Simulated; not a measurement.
# Pt4H15K8, a composed functional: a self-consistent calculation at fixed positions

Program: an electronic-structure code (development build), plane waves with its own PAW datasets. The cell is a crystal's, with a point defect. It was generated, and needn't be a real material.

## Input

Lengths are in Å, energies in eV and positions fractional. Keys for the starting density, mixing and convergence are left out.

```yaml
crystal:
  lattice:
    - [11.228613, -0.198154, 0.04474]
    - [-0.099077, 5.681129, -0.065609]
    - [0.032401, -0.095029, 8.171774]
  atoms:
    - { symbol: Pt, position: [0.004531, 0.991177, 0.99829] }
    - { symbol: Pt, position: [0.504856, 0.007398, 0.986849] }
    - { symbol: Pt, position: [0.25012, 0.491529, 0.485677] }
    - { symbol: Pt, position: [0.75156, 0.507152, 0.509021] }
    - { symbol: H, position: [0.094633, 0.196399, 0.007941] }
    - { symbol: H, position: [0.603466, 0.211594, 0.008244] }
    - { symbol: H, position: [0.149864, 0.693084, 0.499394] }
    - { symbol: H, position: [0.652982, 0.704897, 0.497098] }
    - { symbol: H, position: [0.903723, 0.797226, 0.997238] }
    - { symbol: H, position: [0.351004, 0.295515, 0.492945] }
    - { symbol: H, position: [0.854582, 0.29047, 0.505329] }
    - { symbol: H, position: [0.008928, 0.010944, 0.191575] }
    - { symbol: H, position: [0.503007, 0.995019, 0.194977] }
    - { symbol: H, position: [0.245094, 0.499604, 0.69397] }
    - { symbol: H, position: [0.749945, 0.49955, 0.694952] }
    - { symbol: H, position: [0.251856, 0.489291, 0.300093] }
    - { symbol: H, position: [0.750477, 0.497496, 0.306216] }
    - { symbol: H, position: [0.998485, 0.983856, 0.808197] }
    - { symbol: H, position: [0.502551, 0.996347, 0.808614] }
    - { symbol: K, position: [0.007494, 0.486989, 0.252029] }
    - { symbol: K, position: [0.504859, 0.505093, 0.246861] }
    - { symbol: K, position: [0.000466, 0.510325, 0.753001] }
    - { symbol: K, position: [0.499509, 0.504368, 0.747261] }
    - { symbol: K, position: [0.25534, 0.000113, 0.249996] }
    - { symbol: K, position: [0.748103, 0.995234, 0.249057] }
    - { symbol: K, position: [0.25274, 0.999206, 0.745184] }
    - { symbol: K, position: [0.753089, 0.009248, 0.74837] }
kpoints:
  mp_grid: { grid: [2, 3, 3], shift: [0.0, 0.5, 0.5] }
magnetization:
  spin_polarized: false
scf:
  occupations: { method: fermi_dirac }
  lower_state_search: "off"
hamiltonian:
  pseudopotentials: { kind: paw }
  xc: { exchange: r2scan, correlation: pbesol }
basis:
  ecutwfc: 500
```

## Result

- Free energy: -62821.0725 eV per cell, -2326.7064 eV per atom (its zero depends on the PAW datasets)
- Energy extrapolated to zero smearing: -62821.0165 eV per cell
- Valence electrons: 159
- k-points at the start of the run: 10
- Spin: not polarised

Electrons near each atom are the smooth valence density's integral over a sphere (radii in Å: Pt 1.40, H 0.66, K 1.40). The spheres may overlap, only waves up to 11 Å⁻¹ are summed, and the values aren't ionic charges.

| Atom | Electrons |
|---|---|
| Pt 1 | 17.68 |
| Pt 2 | 17.39 |
| Pt 3 | 17.49 |
| Pt 4 | 17.46 |
| H 5 | 0.81 |
| H 6 | 0.73 |
| H 7 | 0.73 |
| H 8 | 0.74 |
| H 9 | 0.78 |
| H 10 | 0.74 |
| H 11 | 0.69 |
| H 12 | 0.76 |
| H 13 | 0.70 |
| H 14 | 0.70 |
| H 15 | 0.81 |
| H 16 | 0.81 |
| H 17 | 0.72 |
| H 18 | 0.78 |
| H 19 | 0.87 |
| K 20 | 7.83 |
| K 21 | 7.83 |
| K 22 | 7.83 |
| K 23 | 7.83 |
| K 24 | 7.83 |
| K 25 | 7.82 |
| K 26 | 7.83 |
| K 27 | 7.83 |

Long-wave Fourier components of the smooth valence density, as its integral over the cell times exp(-iG·r), in electrons:

| h k l | d, Å | Re | Im |
|---|---|---|---|
| 1 0 0 | 11.223 | 0.73 | 0.46 |
| 0 0 1 | 8.170 | -1.08 | 0.87 |
| 1 0 1 | 6.628 | -1.86 | 0.09 |
| 1 0 -1 | 6.582 | 3.38 | 1.41 |
| 0 1 0 | 5.677 | -0.28 | -0.77 |
| 2 0 0 | 5.612 | -0.24 | -2.83 |
| 1 -1 0 | 5.139 | 1.66 | -1.36 |
| 1 1 0 | 4.996 | -1.99 | 2.01 |
| 0 1 -1 | 4.713 | 63.2 | -2.27 |
| 2 0 1 | 4.641 | 61.5 | -1.12 |
| 0 1 1 | 4.613 | 61.1 | 1.30 |
| 2 0 -1 | 4.610 | 64.0 | -4.80 |
| 1 -1 1 | 4.398 | 2.72 | -3.38 |
| 1 -1 -1 | 4.303 | -3.68 | -0.37 |

This state isn't known to be the ground state.
